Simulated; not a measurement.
# Li3LaBi2, a composed functional: a self-consistent calculation at fixed positions

Program: an electronic-structure code (development build), plane waves with its own PAW datasets. The cell is strained, with displaced atoms. It was generated, and needn't be a real material.

## Input

Lengths are in Å, energies in eV and positions fractional. Keys for the starting density, mixing and convergence are left out.

```yaml
crystal:
  lattice:
    - [4.957853, 0.04472, -0.041555]
    - [-2.440198, 4.136355, -0.019785]
    - [-0.066678, -0.075153, 7.587768]
  atoms:
    - { symbol: Li, position: [0.318754, 0.682389, 0.655102] }
    - { symbol: Li, position: [0.710613, 0.364937, 0.366954] }
    - { symbol: Li, position: [0.977892, 0.974023, 0.494998] }
    - { symbol: La, position: [0.96419, 0.000505, 0.989093] }
    - { symbol: Bi, position: [0.346895, 0.680469, 0.269219] }
    - { symbol: Bi, position: [0.681421, 0.280125, 0.736187] }
kpoints:
  mp_grid: { grid: [3, 3, 1], shift: [0, 0, 0] }
magnetization:
  spin_polarized: false
scf:
  occupations: { method: fermi_dirac }
hamiltonian:
  pseudopotentials: { kind: paw }
  xc:
    exchange: pbe
    correlation: pbe
    exx: { coeff: 0.457, omega: 0.307 }
basis:
  ecutwfc: 420
```

## Result

The hybrid ran on the mesh above. Its free energy and density were then corrected to a 4×4×3 mesh, by adding the change that a PBE run showed between the two meshes.

- Free energy: -31684.6511 eV per cell, -5280.7752 eV per atom (its zero depends on the PAW datasets)
- Valence electrons: 50
- k-points at the start of the run: 5
- Spin: not polarised

Electrons near each atom are the smooth valence density's integral over a sphere (radii in Å: Li 1.40, La 1.40, Bi 1.40). The spheres may overlap, only waves up to 11 Å⁻¹ are summed, and the values aren't ionic charges.

| Atom | Electrons |
|---|---|
| Li 1 | 2.72 |
| Li 2 | 2.66 |
| Li 3 | 2.44 |
| La 4 | 8.03 |
| Bi 5 | 12.98 |
| Bi 6 | 13.06 |

Long-wave Fourier components of the smooth valence density, as its integral over the cell times exp(-iG·r), in electrons:

| h k l | d, Å | Re | Im |
|---|---|---|---|
| 0 0 1 | 7.586 | 0.25 | 0.78 |
| 1 0 0 | 4.292 | -4.00 | 2.82 |
| 1 -1 0 | 4.224 | -8.71 | 4.27 |
| 0 1 0 | 4.158 | -0.69 | -0.15 |
| 0 0 2 | 3.793 | -12.9 | 1.67 |
| 1 0 -1 | 3.776 | 19.2 | -0.64 |
| 1 -1 -1 | 3.698 | -5.46 | 4.04 |
| 1 0 1 | 3.697 | -8.82 | 2.25 |
| 1 -1 1 | 3.683 | 17.1 | -2.06 |
| 0 1 -1 | 3.676 | -10.2 | -3.46 |
| 0 1 1 | 3.616 | 20.4 | 2.23 |
| 1 0 -2 | 2.877 | 13.6 | 0.28 |
| 0 1 -2 | 2.830 | 9.94 | 0.86 |
| 1 -1 -2 | 2.829 | 14.8 | -2.36 |

This state isn't known to be the ground state.
